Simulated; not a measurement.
# Sr3Cr2O8, PBE: a self-consistent calculation at fixed positions

Program: an electronic-structure code (development build), plane waves with its own PAW datasets. The cell is strained, with displaced atoms. It was generated, and needn't be a real material.

## Input

Lengths are in Å, energies in eV and positions fractional. Keys for the starting density, mixing and convergence are left out.

```yaml
crystal:
  lattice:
    - [2.770728, 4.777133, -0.006786]
    - [-2.74868, 4.764403, -0.000522]
    - [-0.01494, -3.185625, 6.68321]
  atoms:
    - { symbol: Sr, position: [0.008917, 0.007492, 0.011823] }
    - { symbol: Sr, position: [0.189419, 0.204615, 0.593878] }
    - { symbol: Sr, position: [0.79499, 0.796247, 0.38233] }
    - { symbol: Cr, position: [0.424301, 0.385711, 0.208817] }
    - { symbol: Cr, position: [0.569875, 0.623911, 0.776957] }
    - { symbol: O, position: [0.325164, 0.32447, 0.979017] }
    - { symbol: O, position: [0.686327, 0.681446, 0.028801] }
    - { symbol: O, position: [0.725703, 0.229191, 0.685928] }
    - { symbol: O, position: [0.738112, 0.720756, 0.698676] }
    - { symbol: O, position: [0.224212, 0.740806, 0.678201] }
    - { symbol: O, position: [0.23651, 0.792878, 0.307032] }
    - { symbol: O, position: [0.76728, 0.276969, 0.312444] }
    - { symbol: O, position: [0.26352, 0.283855, 0.319176] }
kpoints:
  mp_grid: { grid: [4, 4, 3], shift: [0.0, 0.5, 0.0] }
magnetization:
  spin_polarized: false
scf:
  occupations: { method: fermi_dirac }
  lower_state_search: "off"
hamiltonian:
  pseudopotentials: { kind: paw }
  xc: pbe
basis:
  ecutwfc: 420
```

## Result

- Free energy: -21938.5296 eV per cell, -1687.5792 eV per atom (its zero depends on the PAW datasets)
- Energy extrapolated to zero smearing: -21938.3684 eV per cell
- Valence electrons: 106
- k-points at the start of the run: 24
- Spin: not polarised

Electrons near each atom are the smooth valence density's integral over a sphere (radii in Å: Sr 1.40, Cr 1.40, O 0.95). The spheres may overlap, only waves up to 11 Å⁻¹ are summed, and the values aren't ionic charges.

| Atom | Electrons |
|---|---|
| Sr 1 | 8.03 |
| Sr 2 | 8.11 |
| Sr 3 | 8.10 |
| Cr 4 | 16.39 |
| Cr 5 | 16.38 |
| O 6 | 5.85 |
| O 7 | 5.70 |
| O 8 | 5.62 |
| O 9 | 5.78 |
| O 10 | 5.77 |
| O 11 | 5.63 |
| O 12 | 5.79 |
| O 13 | 5.68 |

Long-wave Fourier components of the smooth valence density, as its integral over the cell times exp(-iG·r), in electrons:

| h k l | d, Å | Re | Im |
|---|---|---|---|
| 0 0 1 | 6.681 | -1.33 | -1.68 |
| 1 0 0 | 4.653 | -13.4 | -0.40 |
| 1 1 -1 | 4.643 | -16.1 | 0.94 |
| 0 1 0 | 4.640 | -11.8 | 0.21 |
| 1 0 -1 | 4.324 | 5.06 | 1.91 |
| 1 1 0 | 4.305 | 7.54 | -0.49 |
| 0 1 -1 | 4.304 | 11.1 | 0.70 |
| 1 1 -2 | 3.458 | -16.2 | 2.74 |
| 1 0 1 | 3.457 | -15.6 | -1.04 |
| 0 1 1 | 3.456 | -18.2 | -0.01 |
| 0 0 2 | 3.340 | -21.4 | -2.35 |
| 1 0 -2 | 3.078 | 20.8 | -3.14 |
| 1 1 1 | 3.067 | 20.5 | 0.65 |
| 0 1 -2 | 3.066 | 19.5 | -3.56 |

This state isn't known to be the ground state.
